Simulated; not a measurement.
# Tl2AgGeF4, a composed functional: a self-consistent calculation at fixed positions

Program: an electronic-structure code (development build), plane waves with its own PAW datasets. The cell is a known structure type with other elements put in, at an estimated volume. It was generated, and needn't be a real material.

## Input

Lengths are in Å, energies in eV and positions fractional. Keys for the starting density, mixing and convergence are left out.

```yaml
crystal:
  lattice:
    - [-3.537723, 3.537723, 2.932869]
    - [3.537723, -3.537723, 2.932869]
    - [3.537723, 3.537723, -2.932869]
  atoms:
    - { symbol: Tl, position: [0.5, 0.0, 0.5] }
    - { symbol: Tl, position: [0.0, 0.5, 0.5] }
    - { symbol: Ag, position: [0.5, 0.5, 0.0] }
    - { symbol: Ge, position: [0.0, 0.0, 0.0] }
    - { symbol: F, position: [0.40448, 0.40448, 0.34576] }
    - { symbol: F, position: [0.59552, 0.94128, 0.0] }
    - { symbol: F, position: [0.05872, 0.05872, 0.65424] }
    - { symbol: F, position: [0.94128, 0.59552, 0.0] }
kpoints:
  mp_grid: { grid: [2, 2, 2], shift: [0, 0, 0] }
magnetization:
  spin_polarized: false
scf:
  occupations: { method: cold, width: 0.0369 }
hamiltonian:
  pseudopotentials: { kind: paw }
  xc:
    exchange: pbe
    correlation: pbe
    exx: [{ coeff: 0.276, omega: 0.811 }, { coeff: 0.077 }]
total_charge: -1
basis:
  ecutwfc: 420
```

## Result

The hybrid ran on the mesh above. Its free energy and density were then corrected to a 4×4×4 mesh, by adding the change that a PBE run showed between the two meshes.

- Free energy: -38004.2711 eV per cell, -4750.5339 eV per atom (its zero depends on the PAW datasets)
- Valence electrons: 88
- k-points at the start of the run: 4
- Spin: not polarised

Electrons near each atom are the smooth valence density's integral over a sphere (radii in Å: Tl 1.40, Ag 1.40, Ge 1.40, F 0.96). The spheres may overlap, only waves up to 11 Å⁻¹ are summed, and the values aren't ionic charges.

| Atom | Electrons |
|---|---|
| Tl 1 | 11.25 |
| Tl 2 | 11.25 |
| Ag 3 | 18.02 |
| Ge 4 | 12.56 |
| F 5 | 6.70 |
| F 6 | 6.70 |
| F 7 | 6.70 |
| F 8 | 6.70 |

Long-wave Fourier components of the smooth valence density, as its integral over the cell times exp(-iG·r), in electrons:

| h k l | d, Å | Re | Im |
|---|---|---|---|
| 0 0 1 | 5.003 | 13.4 | 0.00 |
| 1 -1 0 | 5.003 | 13.4 | 0.00 |
| 0 1 0 | 4.516 | -2.94 | 0.00 |
| 0 1 -1 | 4.516 | -2.94 | 0.00 |
| 1 0 0 | 4.516 | -2.94 | 0.00 |
| 1 0 -1 | 4.516 | -2.94 | 0.00 |
| 1 -1 1 | 3.538 | 27.1 | 0.00 |
| 1 -1 -1 | 3.538 | 27.1 | 0.00 |
| 1 1 -1 | 2.933 | 14.0 | 0.00 |
| 0 1 1 | 2.785 | -3.46 | 15.3 |
| 0 1 -2 | 2.785 | -3.46 | 15.3 |
| 1 0 1 | 2.785 | -3.46 | 15.3 |
| 1 0 -2 | 2.785 | -3.46 | 15.3 |
| 1 -2 0 | 2.785 | -3.46 | 15.3 |

This state isn't known to be the ground state.
